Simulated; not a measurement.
# Nb2Ru2, r2SCAN: a self-consistent calculation at fixed positions

Program: an electronic-structure code (development build), plane waves with its own PAW datasets. The cell is strained, with displaced atoms. It was generated, and needn't be a real material.

## Input

Lengths are in Å, energies in eV and positions fractional. Keys for the starting density, mixing and convergence are left out.

```yaml
crystal:
  lattice:
    - [6.019923, 0.021055, -0.048609]
    - [0.010527, 3.046357, 0.005287]
    - [-0.027383, 0.005957, 3.2121]
  atoms:
    - { symbol: Nb, position: [0.011691, 0.968067, 0.997476] }
    - { symbol: Nb, position: [0.505403, 0.017668, 0.005357] }
    - { symbol: Ru, position: [0.239195, 0.484202, 0.522458] }
    - { symbol: Ru, position: [0.749949, 0.522818, 0.509146] }
kpoints:
  mp_grid: { grid: [3, 6, 6], shift: [0.0, 0.5, 0.0] }
magnetization:
  spin_polarized: false
scf:
  occupations: { method: fermi_dirac }
  lower_state_search: "off"
hamiltonian:
  pseudopotentials: { kind: paw }
  xc: r2scan
basis:
  ecutwfc: 500
```

## Result

- Free energy: -20909.2669 eV per cell, -5227.3167 eV per atom (its zero depends on the PAW datasets)
- Energy extrapolated to zero smearing: -20909.2127 eV per cell
- Valence electrons: 58
- k-points at the start of the run: 54
- Spin: not polarised

Electrons near each atom are the smooth valence density's integral over a sphere (radii in Å: Nb 1.40, Ru 1.40). The spheres may overlap, only waves up to 11 Å⁻¹ are summed, and the values aren't ionic charges.

| Atom | Electrons |
|---|---|
| Nb 1 | 11.73 |
| Nb 2 | 11.63 |
| Ru 3 | 15.61 |
| Ru 4 | 15.54 |

Long-wave Fourier components of the smooth valence density, as its integral over the cell times exp(-iG·r), in electrons:

| h k l | d, Å | Re | Im |
|---|---|---|---|
| 1 0 0 | 6.019 | 0.92 | -0.39 |
| 0 0 1 | 3.212 | -5.84 | 1.93 |
| 0 1 0 | 3.046 | -5.89 | 1.06 |
| 2 0 0 | 3.010 | -5.83 | -2.82 |
| 1 0 -1 | 2.853 | -1.41 | -0.76 |
| 1 0 1 | 2.814 | 0.16 | 0.05 |
| 1 1 0 | 2.726 | -2.72 | 1.61 |
| 1 -1 0 | 2.710 | 1.34 | -1.99 |
| 2 0 -1 | 2.215 | 22.0 | 1.37 |
| 0 1 1 | 2.214 | 22.0 | -1.31 |
| 0 1 -1 | 2.206 | 21.9 | 1.49 |
| 2 0 1 | 2.178 | 21.6 | -1.41 |
| 2 1 0 | 2.148 | 21.0 | 0.06 |
| 2 -1 0 | 2.134 | 20.7 | -0.08 |

This state isn't known to be the ground state.
